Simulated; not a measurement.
# Ba2CoO6W, r2SCAN +U: a self-consistent calculation at fixed positions

Program: an electronic-structure code (development build), plane waves with its own PAW datasets. The cell is strained, with displaced atoms. It was generated, and needn't be a real material.

## Input

Lengths are in Å, energies in eV and positions fractional. Keys for the starting density, mixing and convergence are left out.

```yaml
crystal:
  lattice:
    - [0.035992, 4.211044, 4.262355]
    - [4.17126, 0.059268, 4.239078]
    - [4.184391, 4.200899, 0.046137]
  atoms:
    - { symbol: Ba, position: [0.268085, 0.240869, 0.247669] }
    - { symbol: Ba, position: [0.709609, 0.755123, 0.789097] }
    - { symbol: Co, position: [0.008737, 0.031589, 0.022467] }
    - { symbol: O, position: [0.723554, 0.234583, 0.314862] }
    - { symbol: O, position: [0.235131, 0.761291, 0.249253] }
    - { symbol: O, position: [0.256211, 0.719602, 0.789722] }
    - { symbol: O, position: [0.719856, 0.267572, 0.746993] }
    - { symbol: O, position: [0.299453, 0.230712, 0.73046] }
    - { symbol: O, position: [0.708286, 0.770167, 0.264627] }
    - { symbol: W, position: [0.50228, 0.533308, 0.478492] }
kpoints:
  mp_grid: { grid: [4, 4, 4], shift: [0.0, 0.5, 0.5] }
magnetization:
  spin_polarized: true
scf:
  occupations: { method: fermi_dirac, width: 0.1182 }
hamiltonian:
  pseudopotentials: { kind: paw }
  xc: r2scan
  hubbard:
    projectors: all-electron-ortho-atomic
    sites:
      - { species: Co, l: d, u_eff: 4.05 }
      - { species: W, l: d, u_eff: 1.5 }
basis:
  ecutwfc: 500
```

## Result

- Free energy: -30874.8555 eV per cell, -3087.4856 eV per atom (its zero depends on the PAW datasets)
- Energy extrapolated to zero smearing: -30874.8554 eV per cell
- Valence electrons: 87
- k-points at the start of the run: 32
- Spin: collinear
- Total spin moment of the cell: about 3.0 μB

Electrons near each atom are the smooth valence density's integral over a sphere (radii in Å: Ba 1.40, Co 1.39, O 0.95, W 1.40). The spheres may overlap, only waves up to 11 Å⁻¹ are summed, and the values aren't ionic charges. The spin moments are the program's own, from other spheres that don't overlap.

| Atom | Electrons | Spin moment, μB |
|---|---|---|
| Ba 1 | 7.36 | 0.00 |
| Ba 2 | 7.37 | 0.00 |
| Co 3 | 16.27 | 2.54 |
| O 4 | 5.72 | 0.02 |
| O 5 | 5.72 | 0.03 |
| O 6 | 5.64 | 0.01 |
| O 7 | 5.66 | 0.02 |
| O 8 | 5.69 | 0.04 |
| O 9 | 5.74 | 0.01 |
| W 10 | 12.69 | 0.02 |

Long-wave Fourier components of the smooth valence density, as its integral over the cell times exp(-iG·r), in electrons:

| h k l | d, Å | Re | Im |
|---|---|---|---|
| 1 1 1 | 4.890 | 2.16 | -4.76 |
| 1 0 0 | 4.834 | -2.65 | -1.01 |
| 0 0 1 | 4.819 | 3.91 | -3.14 |
| 0 1 0 | 4.798 | 5.54 | -0.94 |
| 1 1 0 | 4.227 | 22.5 | -3.56 |
| 1 0 1 | 4.176 | 22.4 | -5.61 |
| 0 1 1 | 4.160 | 22.4 | -3.03 |
| 2 1 1 | 2.995 | 16.5 | -7.96 |
| 1 2 1 | 2.973 | 14.6 | -9.47 |
| 1 1 2 | 2.964 | 16.0 | -3.72 |
| 1 0 -1 | 2.957 | 17.8 | -0.72 |
| 0 1 -1 | 2.946 | 15.3 | 2.95 |
| 1 -1 0 | 2.930 | 15.9 | 1.90 |
| 2 2 1 | 2.561 | 4.33 | -5.19 |

This state isn't known to be the ground state.
